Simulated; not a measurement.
# Zr2Zn4, a composed functional: a self-consistent calculation at fixed positions

Program: an electronic-structure code (development build), plane waves with its own PAW datasets. The cell is a known structure type with other elements put in, at an estimated volume. It was generated, and needn't be a real material.

## Input

Lengths are in Å, energies in eV and positions fractional. Keys for the starting density, mixing and convergence are left out.

```yaml
crystal:
  lattice:
    - [0.0, 3.539629, 3.539629]
    - [3.539629, 0.0, 3.539629]
    - [3.539629, 3.539629, 0.0]
  atoms:
    - { symbol: Zr, position: [0.0, 0.0, 0.0] }
    - { symbol: Zr, position: [0.25, 0.25, 0.25] }
    - { symbol: Zn, position: [0.625, 0.625, 0.625] }
    - { symbol: Zn, position: [0.125, 0.625, 0.625] }
    - { symbol: Zn, position: [0.625, 0.625, 0.125] }
    - { symbol: Zn, position: [0.625, 0.125, 0.625] }
kpoints:
  mp_grid: { grid: [3, 3, 3], shift: [0, 0, 0] }
magnetization:
  spin_polarized: false
scf:
  occupations: { method: fermi_dirac }
hamiltonian:
  pseudopotentials: { kind: paw }
  xc:
    exchange: pbe
    correlation: pbe
    exx: { coeff: 0.39, omega: 0.317 }
basis:
  ecutwfc: 420
```

## Result

The hybrid ran on the mesh above. Its free energy and density were then corrected to a 5×5×5 mesh, by adding the change that a PBE run showed between the two meshes.

- Free energy: -21651.3873 eV per cell, -3608.5645 eV per atom (its zero depends on the PAW datasets)
- Valence electrons: 72
- k-points at the start of the run: 4
- Spin: not polarised

Electrons near each atom are the smooth valence density's integral over a sphere (radii in Å: Zr 1.40, Zn 1.40). The spheres may overlap, only waves up to 11 Å⁻¹ are summed, and the values aren't ionic charges.

| Atom | Electrons |
|---|---|
| Zr 1 | 9.99 |
| Zr 2 | 9.99 |
| Zn 3 | 11.82 |
| Zn 4 | 11.82 |
| Zn 5 | 11.82 |
| Zn 6 | 11.82 |

Long-wave Fourier components of the smooth valence density, as its integral over the cell times exp(-iG·r), in electrons:

| h k l | d, Å | Re | Im |
|---|---|---|---|
| 0 1 0 | 4.087 | -5.88 | 5.88 |
| 1 0 0 | 4.087 | -5.88 | 5.88 |
| 1 1 1 | 4.087 | -5.88 | -5.88 |
| 0 0 1 | 4.087 | -5.88 | 5.88 |
| 1 -1 0 | 2.503 | 9.08 | 0.00 |
| 0 1 -1 | 2.503 | 9.08 | 0.00 |
| 1 0 -1 | 2.503 | 9.08 | 0.00 |
| 1 2 1 | 2.503 | 9.08 | 0.00 |
| 2 1 1 | 2.503 | 9.08 | 0.00 |
| 1 1 2 | 2.503 | 9.08 | 0.00 |
| 0 2 1 | 2.135 | 13.1 | 13.1 |
| 2 0 1 | 2.135 | 13.1 | 13.1 |
| 1 1 -1 | 2.135 | 13.1 | -13.1 |
| 1 2 0 | 2.135 | 13.1 | 13.1 |

This state isn't known to be the ground state.
